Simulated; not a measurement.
# TaGe2, PBE: a self-consistent calculation at fixed positions

Program: an electronic-structure code (development build), plane waves with its own PAW datasets. The cell is a known structure type with other elements put in, then strained and with its atoms displaced. It was generated, and needn't be a real material.

## Input

Lengths are in Å, energies in eV and positions fractional. Keys for the starting density, mixing and convergence are left out.

```yaml
crystal:
  lattice:
    - [-0.012122, 2.930663, 2.938225]
    - [2.842083, 0.02363, 2.902473]
    - [2.868965, 2.921794, -0.003253]
  atoms:
    - { symbol: Ta, position: [0.016856, 0.967253, 0.013825] }
    - { symbol: Ge, position: [0.253527, 0.26266, 0.268661] }
    - { symbol: Ge, position: [0.769724, 0.75361, 0.739519] }
kpoints:
  mp_grid: { grid: [5, 5, 5], shift: [0.0, 0.0, 0.0] }
magnetization:
  spin_polarized: false
scf:
  occupations: { method: fermi_dirac }
  lower_state_search: "off"
hamiltonian:
  pseudopotentials: { kind: paw }
  xc: pbe
basis:
  ecutwfc: 420
```

## Result

- Free energy: -18519.3263 eV per cell, -6173.1088 eV per atom (its zero depends on the PAW datasets)
- Energy extrapolated to zero smearing: -18519.2775 eV per cell
- Valence electrons: 41
- k-points at the start of the run: 63
- Spin: not polarised

Electrons near each atom are the smooth valence density's integral over a sphere (radii in Å: Ta 1.40, Ge 1.40). The spheres may overlap, only waves up to 11 Å⁻¹ are summed, and the values aren't ionic charges.

| Atom | Electrons |
|---|---|
| Ta 1 | 11.90 |
| Ge 2 | 13.50 |
| Ge 3 | 13.47 |

Long-wave Fourier components of the smooth valence density, as its integral over the cell times exp(-iG·r), in electrons:

| h k l | d, Å | Re | Im |
|---|---|---|---|
| 1 0 0 | 3.369 | 8.54 | -0.88 |
| 0 0 1 | 3.356 | 5.58 | -0.62 |
| 1 1 1 | 3.350 | 8.90 | -0.09 |
| 0 1 0 | 3.314 | 6.66 | 1.59 |
| 1 1 0 | 2.922 | -12.5 | 3.05 |
| 1 0 1 | 2.914 | -12.7 | 0.63 |
| 0 1 1 | 2.861 | -12.4 | 2.23 |
| 2 1 1 | 2.075 | 18.4 | -3.68 |
| 1 0 -1 | 2.058 | 18.4 | -0.77 |
| 0 1 -1 | 2.052 | 18.3 | 0.64 |
| 1 1 2 | 2.047 | 18.0 | -2.83 |
| 1 -1 0 | 2.036 | 18.2 | -1.41 |
| 1 2 1 | 2.031 | 17.9 | -2.18 |
| 2 1 0 | 1.769 | 1.61 | 0.23 |

This state isn't known to be the ground state.
